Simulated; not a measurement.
# Ga8Cr4Er2, a composed functional: a self-consistent calculation at fixed positions

Program: an electronic-structure code (development build), plane waves with its own PAW datasets. The cell is a slab in vacuum. It was generated, and needn't be a real material.

## Input

Lengths are in Å, energies in eV and positions fractional. Keys for the starting density, mixing and convergence are left out.

```yaml
crystal:
  lattice:
    - [5.509938, 0.0, 0.0]
    - [-1.482449, 5.24639, 0.0]
    - [0.0, 0.0, 17.250269]
  atoms:
    - { symbol: Ga, position: [0.440912, 0.188403, 0.106255] }
    - { symbol: Ga, position: [0.05443, 0.633172, 0.339179] }
    - { symbol: Ga, position: [0.660002, 0.93461, 0.191288] }
    - { symbol: Ga, position: [0.279467, 0.34892, 0.447749] }
    - { symbol: Ga, position: [0.076828, 0.339854, 0.19979] }
    - { symbol: Ga, position: [0.668596, 0.744563, 0.448309] }
    - { symbol: Ga, position: [0.834298, 0.592493, 0.104841] }
    - { symbol: Ga, position: [0.423859, 0.985259, 0.350428] }
    - { symbol: Cr, position: [0.338637, 0.636752, 0.0949] }
    - { symbol: Cr, position: [0.973646, 0.046314, 0.338331] }
    - { symbol: Cr, position: [0.133105, 0.84332, 0.215607] }
    - { symbol: Cr, position: [0.757218, 0.277404, 0.452647] }
    - { symbol: Er, position: [0.918434, 0.026189, 0.039356] }
    - { symbol: Er, position: [0.53349, 0.46727, 0.273052] }
kpoints:
  mp_grid: { grid: [4, 4, 1], shift: [0.5, 0.5, 0.0] }
magnetization:
  spin_polarized: false
scf:
  occupations: { method: fermi_dirac }
  lower_state_search: "off"
hamiltonian:
  pseudopotentials: { kind: paw }
  xc: { exchange: b88, correlation: lyp }
basis:
  ecutwfc: 420
```

## Result

- Free energy: -68094.3304 eV per cell, -4863.8807 eV per atom (its zero depends on the PAW datasets)
- Energy extrapolated to zero smearing: -68093.5312 eV per cell
- Valence electrons: 204
- k-points at the start of the run: 8
- Spin: not polarised

Electrons near each atom are the smooth valence density's integral over a sphere (radii in Å: Ga 1.40, Cr 1.40, Er 1.40). The spheres may overlap, only waves up to 11 Å⁻¹ are summed, and the values aren't ionic charges.

| Atom | Electrons |
|---|---|
| Ga 1 | 12.14 |
| Ga 2 | 12.30 |
| Ga 3 | 12.20 |
| Ga 4 | 11.92 |
| Ga 5 | 12.19 |
| Ga 6 | 11.95 |
| Ga 7 | 12.26 |
| Ga 8 | 12.21 |
| Cr 9 | 13.14 |
| Cr 10 | 13.25 |
| Cr 11 | 13.32 |
| Cr 12 | 12.98 |
| Er 13 | 20.07 |
| Er 14 | 20.06 |

Long-wave Fourier components of the smooth valence density, as its integral over the cell times exp(-iG·r), in electrons:

| h k l | d, Å | Re | Im |
|---|---|---|---|
| 0 0 1 | 17.250 | 1.85 | -133 |
| 0 0 2 | 8.625 | -6.36 | -4.34 |
| 0 0 3 | 5.750 | -2.93 | -42.1 |
| 1 0 0 | 5.302 | 4.27 | 7.44 |
| 0 1 0 | 5.246 | 4.21 | -0.60 |
| 1 0 1 | 5.068 | 8.80 | -2.01 |
| 1 0 -1 | 5.068 | 16.1 | -2.13 |
| 0 1 1 | 5.019 | 17.7 | 9.61 |
| 0 1 -1 | 5.019 | 7.63 | 7.67 |
| 1 0 2 | 4.517 | 4.04 | 16.7 |
| 1 0 -2 | 4.517 | 5.17 | 19.0 |
| 0 1 2 | 4.482 | 12.9 | -10.4 |
| 0 1 -2 | 4.482 | 2.21 | -12.2 |
| 1 -1 0 | 4.371 | 20.4 | 7.26 |

This state isn't known to be the ground state.
